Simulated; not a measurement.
# Bi2O4GdBr, PBE: a self-consistent calculation at fixed positions

Program: an electronic-structure code (development build), plane waves with its own PAW datasets. The cell is a slab in vacuum. It was generated, and needn't be a real material.

## Input

Lengths are in Å, energies in eV and positions fractional. Keys for the starting density, mixing and convergence are left out.

```yaml
crystal:
  lattice:
    - [3.895548, 0.0, 0.0]
    - [0.059225, -9.830429, 0.0]
    - [0.0, 0.0, 16.516634]
  atoms:
    - { symbol: Bi, position: [0.476219, 0.320026, 0.064522] }
    - { symbol: Bi, position: [0.506564, 0.841229, 0.185473] }
    - { symbol: O, position: [0.012492, 0.223348, 0.096252] }
    - { symbol: O, position: [0.49431, 0.292122, 0.201712] }
    - { symbol: O, position: [0.97064, 0.95946, 0.155379] }
    - { symbol: O, position: [0.503422, 0.881058, 0.051198] }
    - { symbol: Gd, position: [0.014932, 0.008151, 0.015699] }
    - { symbol: Br, position: [0.972324, 0.589759, 0.126038] }
kpoints:
  mp_grid: { grid: [5, 2, 1], shift: [0.0, 0.5, 0.0] }
magnetization:
  spin_polarized: false
scf:
  occupations: { method: fermi_dirac }
  lower_state_search: "off"
hamiltonian:
  pseudopotentials: { kind: paw }
  xc: pbe
basis:
  ecutwfc: 420
```

## Result

- Free energy: -39168.0832 eV per cell, -4896.0104 eV per atom (its zero depends on the PAW datasets)
- Energy extrapolated to zero smearing: -39167.5774 eV per cell
- Valence electrons: 79
- k-points at the start of the run: 5
- Spin: not polarised

Electrons near each atom are the smooth valence density's integral over a sphere (radii in Å: Bi 1.40, O 0.95, Gd 1.40, Br 1.40). The spheres may overlap, only waves up to 11 Å⁻¹ are summed, and the values aren't ionic charges.

| Atom | Electrons |
|---|---|
| Bi 1 | 12.73 |
| Bi 2 | 12.57 |
| O 3 | 5.55 |
| O 4 | 5.28 |
| O 5 | 5.55 |
| O 6 | 5.57 |
| Gd 7 | 15.82 |
| Br 8 | 5.98 |

Long-wave Fourier components of the smooth valence density, as its integral over the cell times exp(-iG·r), in electrons:

| h k l | d, Å | Re | Im |
|---|---|---|---|
| 0 0 1 | 16.517 | 57.1 | -41.9 |
| 0 1 0 | 9.830 | 22.1 | -4.45 |
| 0 1 1 | 8.447 | 19.1 | -14.3 |
| 0 1 -1 | 8.447 | 16.2 | 0.52 |
| 0 0 2 | 8.258 | 15.7 | -47.0 |
| 0 1 2 | 6.323 | 7.41 | -17.5 |
| 0 1 -2 | 6.323 | 12.1 | -3.35 |
| 0 0 3 | 5.505 | -4.69 | -23.1 |
| 0 2 0 | 4.915 | -0.35 | 21.9 |
| 0 1 3 | 4.803 | -2.36 | -9.68 |
| 0 1 -3 | 4.803 | 16.7 | -7.70 |
| 0 2 1 | 4.711 | 19.0 | 20.4 |
| 0 2 -1 | 4.711 | -10.3 | 5.85 |
| 0 2 2 | 4.224 | 25.3 | 4.26 |

This state isn't known to be the ground state.
